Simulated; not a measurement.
# Ce3Au6In3, a composed functional: a self-consistent calculation at fixed positions

Program: an electronic-structure code (development build), plane waves with its own PAW datasets. The cell is a slab in vacuum. It was generated, and needn't be a real material.

## Input

Lengths are in Å, energies in eV and positions fractional. Keys for the starting density, mixing and convergence are left out.

```yaml
crystal:
  lattice:
    - [4.998705, 0.0, 0.0]
    - [-2.535901, 4.278541, 0.0]
    - [0.0, 0.0, 28.58333024]
  atoms:
    - { symbol: Ce, position: [0.122698, 0.874738, 0.33441661] }
    - { symbol: Ce, position: [0.474479, 0.516063, 0.48496143] }
    - { symbol: Ce, position: [0.798583, 0.178505, 0.63092374] }
    - { symbol: Au, position: [0.442717, 0.525007, 0.37093416] }
    - { symbol: Au, position: [0.797943, 0.180821, 0.51857938] }
    - { symbol: Au, position: [0.141602, 0.844027, 0.66609041] }
    - { symbol: Au, position: [0.805071, 0.219159, 0.29737613] }
    - { symbol: Au, position: [0.144257, 0.860672, 0.44764842] }
    - { symbol: Au, position: [0.455751, 0.500658, 0.59685826] }
    - { symbol: In, position: [0.837515, 0.230897, 0.40909588] }
    - { symbol: In, position: [0.124786, 0.836067, 0.55776136] }
    - { symbol: In, position: [0.483279, 0.507917, 0.70262388] }
kpoints:
  mp_grid: { grid: [4, 4, 1], shift: [0.0, 0.5, 0.0] }
magnetization:
  spin_polarized: false
scf:
  occupations: { method: fermi_dirac }
  lower_state_search: "off"
hamiltonian:
  pseudopotentials: { kind: paw }
  xc: { exchange: { b88: 0.5, pbe: 0.5 }, correlation: lda }
efield:
  axis: 3
  dipole_correction: true
basis:
  ecutwfc: 420
```

## Result

- Free energy: -116535.9787 eV per cell, -9711.3316 eV per atom (its zero depends on the PAW datasets)
- Energy extrapolated to zero smearing: -116535.5314 eV per cell
- Valence electrons: 189
- k-points at the start of the run: 8
- Spin: not polarised

Electrons near each atom are the smooth valence density's integral over a sphere (radii in Å: Ce 1.40, Au 1.40, In 1.40). The spheres may overlap, only waves up to 11 Å⁻¹ are summed, and the values aren't ionic charges.

| Atom | Electrons |
|---|---|
| Ce 1 | 9.34 |
| Ce 2 | 9.39 |
| Ce 3 | 9.40 |
| Au 4 | 17.92 |
| Au 5 | 17.94 |
| Au 6 | 17.90 |
| Au 7 | 17.83 |
| Au 8 | 17.93 |
| Au 9 | 17.95 |
| In 10 | 11.48 |
| In 11 | 11.48 |
| In 12 | 11.38 |

Long-wave Fourier components of the smooth valence density, as its integral over the cell times exp(-iG·r), in electrons:

| h k l | d, Å | Re | Im |
|---|---|---|---|
| 0 0 1 | 28.583 | -133 | -1.24 |
| 0 0 2 | 14.292 | 22.7 | -0.82 |
| 0 0 3 | 9.528 | 37.8 | 2.92 |
| 0 0 4 | 7.146 | -20.7 | -0.54 |
| 0 0 5 | 5.717 | -15.2 | -3.53 |
| 0 0 6 | 4.764 | 16.3 | 2.38 |
| 1 -1 0 | 4.332 | -2.69 | -1.91 |
| 1 0 0 | 4.300 | 2.28 | -3.24 |
| 1 -1 1 | 4.283 | 14.0 | 16.8 |
| 1 -1 -1 | 4.283 | -10.8 | -12.7 |
| 0 1 0 | 4.279 | -5.12 | -3.46 |
| 1 0 1 | 4.252 | 12.2 | -4.42 |
| 1 0 -1 | 4.252 | -17.8 | 13.2 |
| 0 1 1 | 4.231 | -15.5 | -4.82 |

This state isn't known to be the ground state.
